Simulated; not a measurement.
# Be2Se4, r2SCAN: a self-consistent calculation at fixed positions

Program: an electronic-structure code (development build), plane waves with its own PAW datasets. The cell is a known structure type with other elements put in, at an estimated volume. It was generated, and needn't be a real material.

## Input

Lengths are in Å, energies in eV and positions fractional. Keys for the starting density, mixing and convergence are left out.

```yaml
crystal:
  lattice:
    - [1.593579, 2.760156, 0.0]
    - [-1.593579, 2.760156, 0.0]
    - [0.0, 0.0, 12.564569]
  atoms:
    - { symbol: Be, position: [0.33333, 0.33334, 0.25] }
    - { symbol: Be, position: [0.66666, 0.66667, 0.75] }
    - { symbol: Se, position: [0.33333, 0.33334, 0.621] }
    - { symbol: Se, position: [0.66666, 0.66667, 0.121] }
    - { symbol: Se, position: [0.33333, 0.33334, 0.879] }
    - { symbol: Se, position: [0.66667, 0.66667, 0.379] }
kpoints:
  mp_grid: { grid: [6, 6, 2], shift: [0.0, 0.0, 0.0] }
magnetization:
  spin_polarized: false
scf:
  occupations: { method: fermi_dirac, width: 0.1104 }
  lower_state_search: "off"
hamiltonian:
  pseudopotentials: { kind: paw }
  xc: r2scan
basis:
  ecutwfc: 500
```

## Result

- Free energy: -22098.4644 eV per cell, -3683.0774 eV per atom (its zero depends on the PAW datasets)
- Energy extrapolated to zero smearing: -22098.3915 eV per cell
- Valence electrons: 68
- k-points at the start of the run: 14
- Spin: not polarised

Electrons near each atom are the smooth valence density's integral over a sphere (radii in Å: Be 1.31, Se 1.40). The spheres may overlap, only waves up to 11 Å⁻¹ are summed, and the values aren't ionic charges.

| Atom | Electrons |
|---|---|
| Be 1 | 1.77 |
| Be 2 | 1.77 |
| Se 3 | 14.89 |
| Se 4 | 14.89 |
| Se 5 | 14.89 |
| Se 6 | 14.89 |

Long-wave Fourier components of the smooth valence density, as its integral over the cell times exp(-iG·r), in electrons:

| h k l | d, Å | Re | Im |
|---|---|---|---|
| 0 0 2 | 6.282 | 0.04 | 0.00 |
| 0 0 4 | 3.141 | -43.3 | 0.00 |
| 0 1 0 | 2.760 | -20.9 | 0.00 |
| 1 0 0 | 2.760 | -20.9 | 0.00 |
| 1 1 0 | 2.760 | -20.9 | 0.00 |
| 0 1 1 | 2.696 | 23.5 | 0.00 |
| 0 1 -1 | 2.696 | -23.5 | 0.00 |
| 1 0 1 | 2.696 | 23.5 | 0.00 |
| 1 0 -1 | 2.696 | -23.5 | 0.00 |
| 1 1 1 | 2.696 | -23.5 | 0.00 |
| 1 1 -1 | 2.696 | 23.5 | 0.00 |
| 0 1 2 | 2.527 | -0.68 | 0.00 |
| 0 1 -2 | 2.527 | -0.68 | 0.00 |
| 1 0 2 | 2.527 | -0.68 | 0.00 |

This state isn't known to be the ground state.
